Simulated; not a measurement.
# Au2F8O4Li2, PBEsol: a self-consistent calculation at fixed positions

Program: an electronic-structure code (development build), plane waves with its own PAW datasets. The cell is a known structure type with other elements put in, at an estimated volume. It was generated, and needn't be a real material.

## Input

Lengths are in Å, energies in eV and positions fractional. Keys for the starting density, mixing and convergence are left out.

```yaml
crystal:
  lattice:
    - [4.824283, 0.0, 0.0]
    - [0.0, 4.824283, 0.0]
    - [0.0, 0.0, 9.062753]
  atoms:
    - { symbol: Au, position: [0.0, 0.5, 0.77478] }
    - { symbol: Au, position: [0.5, 0.0, 0.22522] }
    - { symbol: F, position: [0.2239, 0.2761, 0.2565] }
    - { symbol: F, position: [0.2761, 0.7761, 0.7435] }
    - { symbol: F, position: [0.7761, 0.7239, 0.2565] }
    - { symbol: F, position: [0.7239, 0.2239, 0.7435] }
    - { symbol: F, position: [0.1851, 0.3149, 0.5975] }
    - { symbol: F, position: [0.3149, 0.8149, 0.4025] }
    - { symbol: F, position: [0.8149, 0.6851, 0.5975] }
    - { symbol: F, position: [0.6851, 0.1851, 0.4025] }
    - { symbol: O, position: [0.1926, 0.3074, 0.896] }
    - { symbol: O, position: [0.3074, 0.8074, 0.104] }
    - { symbol: O, position: [0.8074, 0.6926, 0.896] }
    - { symbol: O, position: [0.6926, 0.1926, 0.104] }
    - { symbol: Li, position: [0.0, 0.5, 0.4148] }
    - { symbol: Li, position: [0.5, 0.0, 0.5852] }
kpoints:
  mp_grid: { grid: [4, 4, 2], shift: [0.0, 0.0, 0.0] }
magnetization:
  spin_polarized: false
scf:
  occupations: { method: gaussian, width: 0.1694 }
  lower_state_search: "off"
hamiltonian:
  pseudopotentials: { kind: paw }
  xc: pbesol
basis:
  ecutwfc: 420
```

## Result

- Free energy: -35044.8880 eV per cell, -2190.3055 eV per atom (its zero depends on the PAW datasets)
- Energy extrapolated to zero smearing: -35044.7361 eV per cell
- Valence electrons: 124
- k-points at the start of the run: 12
- Spin: not polarised

Electrons near each atom are the smooth valence density's integral over a sphere (radii in Å: Au 1.40, F 0.96, O 0.95, Li 1.40). The spheres may overlap, only waves up to 11 Å⁻¹ are summed, and the values aren't ionic charges.

| Atom | Electrons |
|---|---|
| Au 1 | 19.37 |
| Au 2 | 19.37 |
| F 3 | 6.67 |
| F 4 | 6.67 |
| F 5 | 6.67 |
| F 6 | 6.67 |
| F 7 | 6.67 |
| F 8 | 6.67 |
| F 9 | 6.67 |
| F 10 | 6.67 |
| O 11 | 5.58 |
| O 12 | 5.58 |
| O 13 | 5.58 |
| O 14 | 5.58 |
| Li 15 | 2.96 |
| Li 16 | 2.96 |

Long-wave Fourier components of the smooth valence density, as its integral over the cell times exp(-iG·r), in electrons:

| h k l | d, Å | Re | Im |
|---|---|---|---|
| 0 0 1 | 9.063 | -4.27 | 0.00 |
| 0 0 2 | 4.531 | -36.6 | 0.00 |
| 0 1 1 | 4.258 | 0.00 | -31.8 |
| 0 1 -1 | 4.258 | 0.00 | 31.8 |
| 1 0 1 | 4.258 | 0.00 | 31.8 |
| 1 0 -1 | 4.258 | 0.00 | -31.8 |
| 1 1 0 | 3.411 | -35.1 | 0.00 |
| 1 -1 0 | 3.411 | -35.1 | 0.00 |
| 0 1 2 | 3.303 | 0.00 | -8.78 |
| 0 1 -2 | 3.303 | 0.00 | 8.78 |
| 1 0 2 | 3.303 | 0.00 | 8.78 |
| 1 0 -2 | 3.303 | 0.00 | -8.78 |
| 1 1 1 | 3.193 | 0.70 | 1.24 |
| 1 1 -1 | 3.193 | 0.70 | -1.24 |

This state isn't known to be the ground state.
